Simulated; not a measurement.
# V8B16, a composed functional: a self-consistent calculation at fixed positions

Program: an electronic-structure code (development build), plane waves with its own PAW datasets. The cell is disordered. It was generated, and needn't be a real material.

## Input

Lengths are in Å, energies in eV and positions fractional. Keys for the starting density, mixing and convergence are left out.

```yaml
crystal:
  lattice:
    - [5.979181, 0.804295, 1.121006]
    - [0.670956, 5.752985, -0.566138]
    - [0.102867, -0.837304, 5.750124]
  atoms:
    - { symbol: V, position: [0.076074, 0.655985, 0.954948] }
    - { symbol: V, position: [0.762462, 0.364455, 0.934004] }
    - { symbol: V, position: [0.641834, 0.908323, 0.459479] }
    - { symbol: V, position: [0.33988, 0.570786, 0.304374] }
    - { symbol: V, position: [0.065991, 0.981293, 0.318493] }
    - { symbol: V, position: [0.787211, 0.664771, 0.716509] }
    - { symbol: V, position: [0.926943, 0.39872, 0.295325] }
    - { symbol: V, position: [0.738595, 0.990357, 0.067248] }
    - { symbol: B, position: [0.337616, 0.825826, 0.977619] }
    - { symbol: B, position: [0.142434, 0.479007, 0.583506] }
    - { symbol: B, position: [0.54235, 0.753702, 0.140517] }
    - { symbol: B, position: [0.302177, 0.904805, 0.550718] }
    - { symbol: B, position: [0.042651, 0.246213, 0.633923] }
    - { symbol: B, position: [0.591543, 0.573072, 0.491128] }
    - { symbol: B, position: [0.428182, 0.437241, 0.891724] }
    - { symbol: B, position: [0.160877, 0.103967, 0.025206] }
    - { symbol: B, position: [0.005704, 0.709663, 0.447271] }
    - { symbol: B, position: [0.386358, 0.043602, 0.297543] }
    - { symbol: B, position: [0.363052, 0.58581, 0.688995] }
    - { symbol: B, position: [0.214588, 0.368702, 0.051401] }
    - { symbol: B, position: [0.628925, 0.325393, 0.270065] }
    - { symbol: B, position: [0.74719, 0.223899, 0.567643] }
    - { symbol: B, position: [0.071117, 0.993068, 0.783158] }
    - { symbol: B, position: [0.416689, 0.145588, 0.052472] }
kpoints:
  mp_grid: { grid: [3, 4, 4], shift: [0.5, 0.5, 0.0] }
magnetization:
  spin_polarized: false
scf:
  occupations: { method: fermi_dirac }
  lower_state_search: "off"
hamiltonian:
  pseudopotentials: { kind: paw }
  xc: { exchange: r2scan, correlation: pbe }
basis:
  ecutwfc: 500
```

## Result

- Free energy: -25823.8713 eV per cell, -1075.9946 eV per atom (its zero depends on the PAW datasets)
- Energy extrapolated to zero smearing: -25823.6903 eV per cell
- Valence electrons: 152
- k-points at the start of the run: 24
- Spin: not polarised

Electrons near each atom are the smooth valence density's integral over a sphere (radii in Å: V 1.40, B 1.15). The spheres may overlap, only waves up to 11 Å⁻¹ are summed, and the values aren't ionic charges.

| Atom | Electrons |
|---|---|
| V 1 | 13.45 |
| V 2 | 13.20 |
| V 3 | 13.19 |
| V 4 | 13.85 |
| V 5 | 13.63 |
| V 6 | 13.35 |
| V 7 | 13.59 |
| V 8 | 13.41 |
| B 9 | 3.50 |
| B 10 | 3.61 |
| B 11 | 3.54 |
| B 12 | 3.40 |
| B 13 | 3.37 |
| B 14 | 3.91 |
| B 15 | 3.42 |
| B 16 | 4.03 |
| B 17 | 3.57 |
| B 18 | 3.56 |
| B 19 | 3.71 |
| B 20 | 4.12 |
| B 21 | 3.72 |
| B 22 | 3.04 |
| B 23 | 3.32 |
| B 24 | 3.70 |

Long-wave Fourier components of the smooth valence density, as the integral over the cell of the density times exp(-iG·r), in electrons:

| h k l | d, Å | Re | Im |
|---|---|---|---|
| 1 0 0 | 5.798 | 14.7 | 16.1 |
| 0 0 1 | 5.474 | 4.91 | -18.7 |
| 0 1 0 | 5.430 | -7.27 | 13.5 |
| 1 1 0 | 4.665 | 2.15 | 1.64 |
| 1 0 1 | 4.580 | -5.07 | 2.55 |
| 0 1 -1 | 4.571 | 2.30 | 2.36 |
| 1 1 -1 | 3.643 | 5.02 | 20.5 |
| 1 0 -1 | 3.568 | 15.0 | 2.49 |
| 1 -1 1 | 3.538 | 5.48 | -5.62 |
| 1 -1 0 | 3.505 | -9.13 | 7.58 |
| 1 1 1 | 3.465 | 7.50 | 0.11 |
| 0 1 1 | 3.396 | -10.4 | -16.4 |
| 2 1 0 | 2.917 | 7.67 | -21.7 |
| 2 0 0 | 2.899 | -12.3 | -4.61 |

This state isn't known to be the ground state.
